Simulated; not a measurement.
# Br4Rb2I2Pt, PBE0: a self-consistent calculation at fixed positions

Program: an electronic-structure code (development build), plane waves with its own PAW datasets. The cell is a known structure type with other elements put in, then strained and with its atoms displaced. It was generated, and needn't be a real material.

## Input

Lengths are in Å, energies in eV and positions fractional. Keys for the starting density, mixing and convergence are left out.

```yaml
crystal:
  lattice:
    - [-4.181086, 4.307515, 4.480553]
    - [4.381449, -4.298158, 4.658583]
    - [4.309399, 4.426472, -4.471832]
  atoms:
    - { symbol: Br, position: [0.203511, 0.175514, 0.388029] }
    - { symbol: Br, position: [0.2037, 0.794309, 0.999491] }
    - { symbol: Br, position: [0.783563, 0.788425, 0.576629] }
    - { symbol: Br, position: [0.78378, 0.207885, 0.011006] }
    - { symbol: Rb, position: [0.252855, 0.746914, 0.481281] }
    - { symbol: Rb, position: [0.745507, 0.260565, 0.493302] }
    - { symbol: I, position: [0.339113, 0.34086, 0.985479] }
    - { symbol: I, position: [0.684163, 0.656832, 0.036673] }
    - { symbol: Pt, position: [0.977095, 0.973912, 0.976346] }
kpoints:
  mp_grid: { grid: [2, 2, 2], shift: [0, 0, 0] }
magnetization:
  spin_polarized: false
scf:
  occupations: { method: gaussian, width: 0.0349 }
hamiltonian:
  pseudopotentials: { kind: paw }
  xc: pbe0
basis:
  ecutwfc: 420
```

## Result

The hybrid ran on the mesh above. Its free energy and density were then corrected to a 3×3×3 mesh, by adding the change that a PBE run showed between the two meshes.

- Free energy: -45243.0763 eV per cell, -5027.0085 eV per atom (its zero depends on the PAW datasets)
- Valence electrons: 98
- k-points at the start of the run: 8
- Spin: not polarised

Electrons near each atom are the smooth valence density's integral over a sphere (radii in Å: Br 1.40, Rb 1.40, I 1.40, Pt 1.40). The spheres may overlap, only waves up to 11 Å⁻¹ are summed, and the values aren't ionic charges.

| Atom | Electrons |
|---|---|
| Br 1 | 6.07 |
| Br 2 | 6.11 |
| Br 3 | 6.10 |
| Br 4 | 6.05 |
| Rb 5 | 7.42 |
| Rb 6 | 7.42 |
| I 7 | 15.00 |
| I 8 | 15.00 |
| Pt 9 | 16.83 |

Long-wave Fourier components of the smooth valence density, as its integral over the cell times exp(-iG·r), in electrons:

| h k l | d, Å | Re | Im |
|---|---|---|---|
| 0 1 0 | 6.433 | 5.95 | 2.89 |
| 1 0 0 | 6.314 | 7.26 | 3.50 |
| 0 1 -1 | 6.308 | 2.23 | -1.22 |
| 0 0 1 | 6.249 | 32.6 | -2.27 |
| 1 0 -1 | 6.160 | 5.09 | -0.15 |
| 1 -1 0 | 6.068 | 32.2 | -4.34 |
| 1 1 -1 | 4.566 | 12.0 | 4.50 |
| 1 -1 1 | 4.366 | 34.0 | -1.06 |
| 1 -1 -1 | 4.341 | 35.7 | -2.54 |
| 1 1 0 | 3.744 | 12.5 | 3.71 |
| 0 2 -1 | 3.702 | 18.0 | 1.21 |
| 0 1 1 | 3.666 | -1.10 | 3.02 |
| 1 0 1 | 3.651 | 0.87 | 3.83 |
| 1 1 -2 | 3.632 | 19.4 | -0.83 |

This state isn't known to be the ground state.
